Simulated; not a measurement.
# Li4Be2Si2O8, a composed functional: a self-consistent calculation at fixed positions

Program: an electronic-structure code (development build), plane waves with its own PAW datasets. The cell matches entry 9013066 of the Crystallography Open Database, at 1.041 times its volume per atom.

## Input

Lengths are in Å, energies in eV and positions fractional. Keys for the starting density, mixing and convergence are left out.

```yaml
crystal:
  lattice:
    - [4.743358, 0.0, 0.0]
    - [0.0, 5.017013, 0.0]
    - [-0.035788, 0.0, 6.212887]
  atoms:
    - { symbol: Li, position: [0.0, 0.162, 0.56] }
    - { symbol: Li, position: [0.5, 0.838, 0.06] }
    - { symbol: Li, position: [0.5, 0.325, 0.735] }
    - { symbol: Li, position: [0.0, 0.675, 0.235] }
    - { symbol: Be, position: [0.52, 0.33, 0.245] }
    - { symbol: Be, position: [0.02, 0.67, 0.745] }
    - { symbol: Si, position: [0.0, 0.17, 0.0] }
    - { symbol: Si, position: [0.5, 0.83, 0.5] }
    - { symbol: O, position: [0.355, 0.16, 0.05] }
    - { symbol: O, position: [0.855, 0.84, 0.55] }
    - { symbol: O, position: [0.42, 0.15, 0.455] }
    - { symbol: O, position: [0.92, 0.85, 0.955] }
    - { symbol: O, position: [0.42, 0.65, 0.235] }
    - { symbol: O, position: [0.92, 0.35, 0.735] }
    - { symbol: O, position: [0.845, 0.345, 0.205] }
    - { symbol: O, position: [0.345, 0.655, 0.705] }
kpoints:
  mp_grid: { grid: [4, 4, 3], shift: [0.5, 0.5, 0.5] }
magnetization:
  spin_polarized: false
scf:
  occupations: { method: fermi_dirac, width: 0.0957 }
  lower_state_search: "off"
hamiltonian:
  pseudopotentials: { kind: paw }
  xc: { exchange: slater, correlation: vwn5 }
basis:
  ecutwfc: 420
```

## Result

- Free energy: -6662.2997 eV per cell, -416.3937 eV per atom (its zero depends on the PAW datasets)
- Energy extrapolated to zero smearing: -6662.2997 eV per cell
- Valence electrons: 72
- k-points at the start of the run: 12
- Spin: not polarised

Electrons near each atom are the smooth valence density's integral over a sphere (radii in Å: Li 1.40, Be 1.31, Si 1.40, O 0.95). The spheres may overlap, only waves up to 11 Å⁻¹ are summed, and the values aren't ionic charges.

| Atom | Electrons |
|---|---|
| Li 1 | 5.43 |
| Li 2 | 5.43 |
| Li 3 | 3.69 |
| Li 4 | 3.69 |
| Be 5 | 4.43 |
| Be 6 | 4.43 |
| Si 7 | 5.59 |
| Si 8 | 5.59 |
| O 9 | 5.82 |
| O 10 | 5.82 |
| O 11 | 5.82 |
| O 12 | 5.82 |
| O 13 | 5.79 |
| O 14 | 5.79 |
| O 15 | 5.82 |
| O 16 | 5.82 |

Long-wave Fourier components of the smooth valence density, as its integral over the cell times exp(-iG·r), in electrons:

| h k l | d, Å | Re | Im |
|---|---|---|---|
| 0 1 0 | 5.017 | 1.10 | 0.00 |
| 0 1 1 | 3.903 | -1.22 | -0.93 |
| 0 1 -1 | 3.903 | 1.22 | -0.93 |
| 1 0 -1 | 3.781 | 3.32 | -7.89 |
| 1 0 1 | 3.760 | 2.23 | 5.71 |
| 1 1 0 | 3.447 | 0.31 | -0.43 |
| 1 -1 0 | 3.447 | -0.31 | 0.43 |
| 0 0 2 | 3.106 | -1.69 | -10.7 |
| 1 1 -1 | 3.019 | 3.72 | -4.56 |
| 1 -1 -1 | 3.019 | 3.72 | -4.56 |
| 1 1 1 | 3.009 | -3.33 | 0.07 |
| 1 -1 1 | 3.009 | -3.33 | 0.07 |
| 0 1 2 | 2.641 | 20.4 | 2.53 |
| 0 1 -2 | 2.641 | 20.4 | -2.53 |

This state isn't known to be the ground state.
